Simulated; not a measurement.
# I2Li2O4H8Hf4Cl16, r2SCAN: a self-consistent calculation at fixed positions

Program: an electronic-structure code (development build), plane waves with its own PAW datasets. The cell is a stack of two films. It was generated, and needn't be a real material.

## Input

Lengths are in Å, energies in eV and positions fractional. Keys for the starting density, mixing and convergence are left out.

```yaml
crystal:
  lattice:
    - [6.61311, 0.040988, -0.253645]
    - [2.617766, -6.001015, -0.204475]
    - [-0.75551, 0.335076, 20.362844]
  atoms:
    - { symbol: I, position: [0.290063, 0.094913, 0.227905] }
    - { symbol: I, position: [0.872224, 0.656245, 0.092145] }
    - { symbol: Li, position: [0.557534, 0.369295, 0.241462] }
    - { symbol: Li, position: [0.611495, 0.369921, 0.074067] }
    - { symbol: O, position: [0.395362, 0.576481, 0.15628] }
    - { symbol: O, position: [0.76724, 0.167354, 0.161684] }
    - { symbol: O, position: [0.384514, 0.229996, 0.055655] }
    - { symbol: O, position: [0.766327, 0.512943, 0.26728] }
    - { symbol: H, position: [0.237466, 0.580127, 0.152312] }
    - { symbol: H, position: [0.908965, 0.179695, 0.163571] }
    - { symbol: H, position: [0.374427, 0.706977, 0.178859] }
    - { symbol: H, position: [0.804843, 0.028609, 0.139912] }
    - { symbol: H, position: [0.255095, 0.371335, 0.039999] }
    - { symbol: H, position: [0.919785, 0.064847, 0.004733] }
    - { symbol: H, position: [0.352712, 0.137539, 0.081584] }
    - { symbol: H, position: [0.812118, 0.609203, 0.235033] }
    - { symbol: Hf, position: [0.625671, 0.046152, 0.328849] }
    - { symbol: Hf, position: [0.619278, 0.028286, 0.681854] }
    - { symbol: Hf, position: [0.131381, 0.035018, 0.445968] }
    - { symbol: Hf, position: [0.134021, 0.034713, 0.797928] }
    - { symbol: Cl, position: [0.379741, 0.259114, 0.422488] }
    - { symbol: Cl, position: [0.38628, 0.250717, 0.778363] }
    - { symbol: Cl, position: [0.865667, 0.815875, 0.421974] }
    - { symbol: Cl, position: [0.874621, 0.795916, 0.775565] }
    - { symbol: Cl, position: [0.370253, 0.801576, 0.348117] }
    - { symbol: Cl, position: [0.367263, 0.797197, 0.702746] }
    - { symbol: Cl, position: [0.87595, 0.254259, 0.349787] }
    - { symbol: Cl, position: [0.874025, 0.252094, 0.702316] }
    - { symbol: Cl, position: [0.401216, 0.283994, 0.612798] }
    - { symbol: Cl, position: [0.391225, 0.298747, 0.963987] }
    - { symbol: Cl, position: [0.84403, 0.777041, 0.612029] }
    - { symbol: Cl, position: [0.857466, 0.772035, 0.964064] }
    - { symbol: Cl, position: [0.353416, 0.767968, 0.513645] }
    - { symbol: Cl, position: [0.347319, 0.775205, 0.866504] }
    - { symbol: Cl, position: [0.902391, 0.290003, 0.51562] }
    - { symbol: Cl, position: [0.897004, 0.283382, 0.866983] }
kpoints:
  mp_grid: { grid: [3, 3, 1], shift: [0.0, 0.5, 0.5] }
magnetization:
  spin_polarized: false
scf:
  occupations: { method: fermi_dirac }
  lower_state_search: "off"
hamiltonian:
  pseudopotentials: { kind: paw }
  xc: r2scan
basis:
  ecutwfc: 500
```

## Result

- Free energy: -98168.4198 eV per cell, -2726.9006 eV per atom (its zero depends on the PAW datasets)
- Energy extrapolated to zero smearing: -98168.1822 eV per cell
- Valence electrons: 288
- k-points at the start of the run: 5
- Spin: not polarised

Electrons near each atom are the smooth valence density's integral over a sphere (radii in Å: I 1.40, Li 1.40, O 0.95, H 0.66, Hf 1.40, Cl 1.28). The spheres may overlap, only waves up to 11 Å⁻¹ are summed, and the values aren't ionic charges.

| Atom | Electrons |
|---|---|
| I 1 | 15.14 |
| I 2 | 15.09 |
| Li 3 | 2.92 |
| Li 4 | 2.65 |
| O 5 | 6.02 |
| O 6 | 6.04 |
| O 7 | 6.04 |
| O 8 | 5.68 |
| H 9 | 0.90 |
| H 10 | 1.04 |
| H 11 | 1.22 |
| H 12 | 1.15 |
| H 13 | 0.91 |
| H 14 | 0.43 |
| H 15 | 1.17 |
| H 16 | 0.83 |
| Hf 17 | 23.70 |
| Hf 18 | 24.00 |
| Hf 19 | 23.95 |
| Hf 20 | 23.99 |
| Cl 21 | 6.22 |
| Cl 22 | 6.25 |
| Cl 23 | 6.24 |
| Cl 24 | 6.24 |
| Cl 25 | 6.25 |
| Cl 26 | 6.24 |
| Cl 27 | 6.27 |
| Cl 28 | 6.26 |
| Cl 29 | 6.33 |
| Cl 30 | 6.21 |
| Cl 31 | 6.32 |
| Cl 32 | 6.02 |
| Cl 33 | 6.30 |
| Cl 34 | 6.31 |
| Cl 35 | 6.29 |
| Cl 36 | 6.29 |

Long-wave Fourier components of the smooth valence density, as its integral over the cell times exp(-iG·r), in electrons:

| h k l | d, Å | Re | Im |
|---|---|---|---|
| 0 0 1 | 20.310 | -27.3 | -3.54 |
| 0 0 2 | 10.155 | -41.9 | 15.8 |
| 0 0 3 | 6.770 | 6.31 | -47.4 |
| 1 0 0 | 6.071 | -6.45 | 0.70 |
| 0 1 0 | 6.014 | 87.2 | -28.9 |
| 1 0 -1 | 5.908 | -5.07 | -12.1 |
| 0 1 -1 | 5.822 | -36.7 | -9.53 |
| 1 0 1 | 5.730 | 15.2 | 14.0 |
| 0 1 1 | 5.714 | -48.8 | 25.9 |
| 1 1 0 | 5.480 | -14.5 | -3.84 |
| 1 1 -1 | 5.403 | -10.4 | 0.66 |
| 1 0 -2 | 5.344 | 0.98 | -28.9 |
| 0 1 -2 | 5.254 | -45.7 | -20.7 |
| 1 1 1 | 5.186 | -8.67 | 19.3 |

This state isn't known to be the ground state.
